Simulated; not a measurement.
# Br2B6Y4, r2SCAN: a self-consistent calculation at fixed positions

Program: an electronic-structure code (development build), plane waves with its own PAW datasets. The cell is a known structure type with other elements put in, at an estimated volume. It was generated, and needn't be a real material.

## Input

Lengths are in Å, energies in eV and positions fractional. Keys for the starting density, mixing and convergence are left out.

```yaml
crystal:
  lattice:
    - [3.89713, 0.0, 0.0]
    - [-1.948565, 3.375014, 0.0]
    - [0.0, 0.0, 15.415201]
  atoms:
    - { symbol: Br, position: [0.0, 0.0, 0.5] }
    - { symbol: Br, position: [0.0, 0.0, 0.0] }
    - { symbol: B, position: [0.6688, 0.8344, 0.25] }
    - { symbol: B, position: [0.8344, 0.6688, 0.75] }
    - { symbol: B, position: [0.1656, 0.8344, 0.25] }
    - { symbol: B, position: [0.3312, 0.1656, 0.75] }
    - { symbol: B, position: [0.1656, 0.3312, 0.25] }
    - { symbol: B, position: [0.8344, 0.1656, 0.75] }
    - { symbol: "Y", position: [0.6667, 0.3333, 0.37005] }
    - { symbol: "Y", position: [0.3334, 0.6667, 0.87005] }
    - { symbol: "Y", position: [0.6667, 0.3333, 0.12995] }
    - { symbol: "Y", position: [0.3333, 0.6666, 0.62995] }
kpoints:
  mp_grid: { grid: [5, 5, 2], shift: [0.0, 0.0, 0.5] }
magnetization:
  spin_polarized: false
scf:
  occupations: { method: fermi_dirac }
  lower_state_search: "off"
hamiltonian:
  pseudopotentials: { kind: paw }
  xc: r2scan
basis:
  ecutwfc: 500
```

## Result

- Free energy: -21969.6475 eV per cell, -1830.8040 eV per atom (its zero depends on the PAW datasets)
- Energy extrapolated to zero smearing: -21969.5849 eV per cell
- Valence electrons: 76
- k-points at the start of the run: 15
- Spin: not polarised

Electrons near each atom are the smooth valence density's integral over a sphere (radii in Å: Br 1.40, B 1.15, Y 1.40). The spheres may overlap, only waves up to 11 Å⁻¹ are summed, and the values aren't ionic charges.

| Atom | Electrons |
|---|---|
| Br 1 | 6.24 |
| Br 2 | 6.24 |
| B 3 | 2.86 |
| B 4 | 2.86 |
| B 5 | 2.86 |
| B 6 | 2.86 |
| B 7 | 2.86 |
| B 8 | 2.86 |
| Y 9 | 8.98 |
| Y 10 | 8.98 |
| Y 11 | 8.98 |
| Y 12 | 8.98 |

Long-wave Fourier components of the smooth valence density, as its integral over the cell times exp(-iG·r), in electrons:

| h k l | d, Å | Re | Im |
|---|---|---|---|
| 0 0 2 | 7.708 | -6.65 | 0.00 |
| 0 0 4 | 3.854 | -7.54 | 0.00 |
| 0 1 0 | 3.375 | -3.34 | 0.00 |
| 1 0 0 | 3.375 | -3.34 | 0.00 |
| 1 -1 0 | 3.375 | -3.34 | 0.00 |
| 0 1 1 | 3.297 | -12.0 | 0.00 |
| 0 1 -1 | 3.297 | 12.0 | 0.00 |
| 1 0 1 | 3.297 | 12.0 | 0.00 |
| 1 0 -1 | 3.297 | -12.0 | 0.00 |
| 1 -1 1 | 3.297 | -12.0 | 0.00 |
| 1 -1 -1 | 3.297 | 12.0 | 0.00 |
| 0 1 2 | 3.092 | 5.27 | 0.00 |
| 0 1 -2 | 3.092 | 5.28 | 0.00 |
| 1 0 2 | 3.092 | 5.27 | 0.00 |

This state isn't known to be the ground state.
